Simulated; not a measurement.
# Cu4Tm2, PBE: a self-consistent calculation at fixed positions

Program: an electronic-structure code (development build), plane waves with its own PAW datasets. The cell is a known structure type with other elements put in, then strained and with its atoms displaced. It was generated, and needn't be a real material.

## Input

Lengths are in Å, energies in eV and positions fractional. Keys for the starting density, mixing and convergence are left out.

```yaml
crystal:
  lattice:
    - [0.015477, 3.631135, 3.666633]
    - [3.656179, -0.019953, 3.702063]
    - [3.617261, 3.627648, 0.018964]
  atoms:
    - { symbol: Cu, position: [0.623957, 0.605614, 0.627595] }
    - { symbol: Cu, position: [0.106289, 0.631393, 0.646368] }
    - { symbol: Cu, position: [0.628338, 0.626501, 0.117114] }
    - { symbol: Cu, position: [0.638726, 0.105479, 0.627534] }
    - { symbol: Tm, position: [0.992965, 0.986242, 0.01028] }
    - { symbol: Tm, position: [0.244139, 0.260049, 0.244202] }
kpoints:
  mp_grid: { grid: [4, 4, 4], shift: [0.0, 0.5, 0.0] }
magnetization:
  spin_polarized: false
scf:
  occupations: { method: fermi_dirac }
  lower_state_search: "off"
hamiltonian:
  pseudopotentials: { kind: paw }
  xc: pbe
basis:
  ecutwfc: 420
```

## Result

- Free energy: -52324.5211 eV per cell, -8720.7535 eV per atom (its zero depends on the PAW datasets)
- Energy extrapolated to zero smearing: -52324.1623 eV per cell
- Valence electrons: 122
- k-points at the start of the run: 32
- Spin: not polarised

Electrons near each atom are the smooth valence density's integral over a sphere (radii in Å: Cu 1.40, Tm 1.40). The spheres may overlap, only waves up to 11 Å⁻¹ are summed, and the values aren't ionic charges.

| Atom | Electrons |
|---|---|
| Cu 1 | 18.70 |
| Cu 2 | 18.69 |
| Cu 3 | 18.71 |
| Cu 4 | 18.68 |
| Tm 5 | 21.06 |
| Tm 6 | 21.05 |

Long-wave Fourier components of the smooth valence density, as its integral over the cell times exp(-iG·r), in electrons:

| h k l | d, Å | Re | Im |
|---|---|---|---|
| 0 1 0 | 4.248 | -5.41 | 6.99 |
| 1 1 1 | 4.217 | -6.56 | -2.07 |
| 1 0 0 | 4.194 | -1.60 | 8.17 |
| 0 0 1 | 4.188 | -1.53 | 6.01 |
| 1 1 0 | 3.675 | -0.39 | 2.83 |
| 1 0 1 | 3.639 | -1.90 | -1.56 |
| 0 1 1 | 3.629 | -3.39 | 1.07 |
| 1 2 1 | 2.601 | 29.1 | -4.83 |
| 0 1 -1 | 2.591 | 28.5 | 2.80 |
| 2 1 1 | 2.580 | 28.6 | -1.06 |
| 1 -1 0 | 2.578 | 28.9 | -0.20 |
| 1 0 -1 | 2.563 | 28.9 | -1.48 |
| 1 1 2 | 2.561 | 28.4 | -4.00 |
| 1 2 0 | 2.224 | 27.8 | 35.3 |

This state isn't known to be the ground state.
